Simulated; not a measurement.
# La4Sn2Zn9Cu, PBE: a self-consistent calculation at fixed positions

Program: an electronic-structure code (development build), plane waves with its own PAW datasets. The cell is a crystal's, with a point defect. It was generated, and needn't be a real material.

## Input

Lengths are in Å, energies in eV and positions fractional. Keys for the starting density, mixing and convergence are left out.

```yaml
crystal:
  lattice:
    - [4.6522, -0.111564, -0.001178]
    - [2.532296, -8.551927, -0.257469]
    - [0.002372, -0.27987, -8.864104]
  atoms:
    - { symbol: La, position: [0.793775, 0.405228, 0.754469] }
    - { symbol: La, position: [0.225698, 0.573946, 0.240947] }
    - { symbol: La, position: [0.02274, 0.010902, 0.991337] }
    - { symbol: La, position: [0.031451, 0.993354, 0.485793] }
    - { symbol: Sn, position: [0.458057, 0.106533, 0.752792] }
    - { symbol: Sn, position: [0.540606, 0.917009, 0.241936] }
    - { symbol: Zn, position: [0.216612, 0.628372, 0.894107] }
    - { symbol: Zn, position: [0.79681, 0.365578, 0.40071] }
    - { symbol: Zn, position: [0.837535, 0.359758, 0.116554] }
    - { symbol: Zn, position: [0.203658, 0.642357, 0.59254] }
    - { symbol: Zn, position: [0.361304, 0.313349, 0.985166] }
    - { symbol: Zn, position: [0.671424, 0.69194, 0.498942] }
    - { symbol: Zn, position: [0.652469, 0.675509, 0.02645] }
    - { symbol: Zn, position: [0.356164, 0.321259, 0.523733] }
    - { symbol: Cu, position: [0.606963, 0.784164, 0.743376], spin: 1.0 }
    - { symbol: Zn, position: [0.386291, 0.20056, 0.248488] }
kpoints:
  mp_grid: { grid: [4, 2, 2], shift: [0.0, 0.0, 0.5] }
magnetization:
  spin_polarized: true
scf:
  occupations: { method: fermi_dirac, width: 0.0388 }
hamiltonian:
  pseudopotentials: { kind: paw }
  xc: pbe
basis:
  ecutwfc: 420
```

## Result

- Free energy: -73551.2122 eV per cell, -4596.9508 eV per atom (its zero depends on the PAW datasets)
- Energy extrapolated to zero smearing: -73551.1934 eV per cell
- Valence electrons: 199
- k-points at the start of the run: 8
- Spin: collinear, with every site's spin moment under 0.01 μB

Electrons near each atom are the smooth valence density's integral over a sphere (radii in Å: La 1.40, Sn 1.40, Zn 1.40, Cu 1.40). The spheres may overlap, only waves up to 11 Å⁻¹ are summed, and the values aren't ionic charges.

| Atom | Electrons |
|---|---|
| La 1 | 8.25 |
| La 2 | 8.26 |
| La 3 | 8.19 |
| La 4 | 8.17 |
| Sn 5 | 12.40 |
| Sn 6 | 12.45 |
| Zn 7 | 11.26 |
| Zn 8 | 11.32 |
| Zn 9 | 11.36 |
| Zn 10 | 11.32 |
| Zn 11 | 11.37 |
| Zn 12 | 11.37 |
| Zn 13 | 11.27 |
| Zn 14 | 11.35 |
| Cu 15 | 18.40 |
| Zn 16 | 11.40 |

Long-wave Fourier components of the smooth valence density, as its integral over the cell times exp(-iG·r), in electrons:

| h k l | d, Å | Re | Im |
|---|---|---|---|
| 0 0 1 | 8.852 | -0.33 | 6.43 |
| 0 1 0 | 8.476 | -17.0 | 3.98 |
| 0 1 1 | 6.320 | -21.4 | -3.03 |
| 0 1 -1 | 5.942 | 21.4 | -2.81 |
| 1 1 0 | 4.539 | -25.0 | -6.36 |
| 1 0 0 | 4.429 | -35.6 | 1.52 |
| 0 0 2 | 4.426 | 1.51 | -4.95 |
| 0 2 0 | 4.238 | -28.6 | 0.71 |
| 1 1 1 | 4.063 | -4.34 | -4.31 |
| 0 1 2 | 4.027 | -19.3 | -1.02 |
| 1 1 -1 | 4.015 | 3.36 | 1.61 |
| 1 0 -1 | 3.989 | -2.58 | 5.72 |
| 1 0 1 | 3.933 | 1.74 | -9.49 |
| 0 2 1 | 3.918 | 18.9 | -14.9 |

This state isn't known to be the ground state.
